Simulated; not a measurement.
# InO2Zn, PBE: a self-consistent calculation at fixed positions

Program: an electronic-structure code (development build), plane waves with its own PAW datasets. The cell is a known structure type with other elements put in, at an estimated volume. It was generated, and needn't be a real material.

## Input

Lengths are in Å, energies in eV and positions fractional. Keys for the starting density, mixing and convergence are left out.

```yaml
crystal:
  lattice:
    - [3.268873, 0.0, 0.0]
    - [-1.634436, 2.830928, 0.0]
    - [0.0, -1.887282, 5.754932]
  atoms:
    - { symbol: In, position: [0.5, 0.0, 0.5] }
    - { symbol: O, position: [0.1061, 0.2122, 0.3183] }
    - { symbol: O, position: [0.8939, 0.7878, 0.6817] }
    - { symbol: Zn, position: [0.0, 0.0, 0.0] }
kpoints:
  mp_grid: { grid: [6, 7, 3], shift: [0.0, 0.5, 0.5] }
magnetization:
  spin_polarized: false
scf:
  occupations: { method: cold, width: 0.0126 }
  lower_state_search: "off"
hamiltonian:
  pseudopotentials: { kind: paw }
  xc: pbe
basis:
  ecutwfc: 420
```

## Result

- Free energy: -10050.7251 eV per cell, -2512.6813 eV per atom (its zero depends on the PAW datasets)
- Energy extrapolated to zero smearing: -10050.7250 eV per cell
- Valence electrons: 37
- k-points at the start of the run: 64
- Spin: not polarised

Electrons near each atom are the smooth valence density's integral over a sphere (radii in Å: In 1.40, O 0.95, Zn 1.40). The spheres may overlap, only waves up to 11 Å⁻¹ are summed, and the values aren't ionic charges.

| Atom | Electrons |
|---|---|
| In 1 | 11.73 |
| O 2 | 5.76 |
| O 3 | 5.76 |
| Zn 4 | 11.84 |

Long-wave Fourier components of the smooth valence density, as its integral over the cell times exp(-iG·r), in electrons:

| h k l | d, Å | Re | Im |
|---|---|---|---|
| 0 0 1 | 5.755 | -4.83 | 0.00 |
| 0 0 2 | 2.877 | 9.78 | 0.00 |
| 1 0 0 | 2.794 | 7.72 | 0.00 |
| 0 1 -1 | 2.794 | 7.72 | 0.00 |
| 1 -1 0 | 2.794 | 7.72 | 0.00 |
| 0 1 0 | 2.690 | 16.7 | 0.00 |
| 1 0 -1 | 2.690 | 16.7 | 0.00 |
| 1 -1 1 | 2.690 | 16.7 | 0.00 |
| 0 1 -2 | 2.367 | 6.65 | 0.00 |
| 1 0 1 | 2.367 | 6.64 | 0.00 |
| 1 -1 -1 | 2.367 | 6.64 | 0.00 |
| 0 1 1 | 2.189 | -5.30 | 0.00 |
| 1 0 -2 | 2.189 | -5.30 | 0.00 |
| 1 -1 2 | 2.189 | -5.30 | 0.00 |

This state isn't known to be the ground state.
